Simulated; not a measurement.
# PdCs2I6, BLYP: a self-consistent calculation at fixed positions

Program: an electronic-structure code (development build), plane waves with its own PAW datasets. The cell is disordered. It was generated, and needn't be a real material.

## Input

Lengths are in Å, energies in eV and positions fractional. Keys for the starting density, mixing and convergence are left out.

```yaml
crystal:
  lattice:
    - [7.183563, -1.53652, -0.983559]
    - [0.312371, 7.067658, 0.522181]
    - [0.647479, -1.001911, 7.837803]
  atoms:
    - { symbol: Pd, position: [0.301254, 0.157627, 0.1497] }
    - { symbol: Cs, position: [0.509599, 0.940984, 0.538695] }
    - { symbol: Cs, position: [0.982962, 0.757938, 0.821294] }
    - { symbol: I, position: [0.14403, 0.625904, 0.247596] }
    - { symbol: I, position: [0.758683, 0.490187, 0.402349] }
    - { symbol: I, position: [0.540103, 0.832167, 0.053542] }
    - { symbol: I, position: [0.902783, 0.24273, 0.042217] }
    - { symbol: I, position: [0.346334, 0.407608, 0.504444] }
    - { symbol: I, position: [0.971936, 0.246641, 0.644217] }
kpoints:
  mp_grid: { grid: [3, 3, 3], shift: [0.5, 0.0, 0.0] }
magnetization:
  spin_polarized: false
scf:
  occupations: { method: gaussian, width: 0.2299 }
  lower_state_search: "off"
hamiltonian:
  pseudopotentials: { kind: paw }
  xc: blyp
basis:
  ecutwfc: 420
```

## Result

- Free energy: -63552.8116 eV per cell, -7061.4235 eV per atom (its zero depends on the PAW datasets)
- Energy extrapolated to zero smearing: -63552.6848 eV per cell
- Valence electrons: 138
- k-points at the start of the run: 14
- Spin: not polarised

Electrons near each atom are the smooth valence density's integral over a sphere (radii in Å: Pd 1.40, Cs 1.40, I 1.40). The spheres may overlap, only waves up to 11 Å⁻¹ are summed, and the values aren't ionic charges.

| Atom | Electrons |
|---|---|
| Pd 1 | 16.89 |
| Cs 2 | 6.68 |
| Cs 3 | 6.68 |
| I 4 | 15.06 |
| I 5 | 15.02 |
| I 6 | 15.04 |
| I 7 | 15.03 |
| I 8 | 15.05 |
| I 9 | 15.09 |

Long-wave Fourier components of the smooth valence density, as its integral over the cell times exp(-iG·r), in electrons:

| h k l | d, Å | Re | Im |
|---|---|---|---|
| 0 0 1 | 7.913 | -1.84 | -26.3 |
| 1 0 0 | 7.295 | 9.12 | -8.55 |
| 0 1 0 | 6.976 | -14.1 | -19.9 |
| 1 -1 0 | 5.551 | -11.1 | 17.0 |
| 1 0 -1 | 5.460 | 16.8 | -10.3 |
| 0 1 -1 | 5.381 | 25.0 | -1.96 |
| 1 0 1 | 5.272 | -11.2 | 11.7 |
| 0 1 1 | 5.096 | 34.4 | 17.9 |
| 1 1 0 | 4.651 | -16.2 | -20.2 |
| 1 -1 1 | 4.581 | -24.3 | 17.5 |
| 1 -1 -1 | 4.508 | 4.88 | 1.51 |
| 1 1 -1 | 4.117 | -8.63 | -22.2 |
| 0 0 2 | 3.957 | 18.5 | -27.2 |
| 1 1 1 | 3.910 | -4.31 | -0.48 |

This state isn't known to be the ground state.
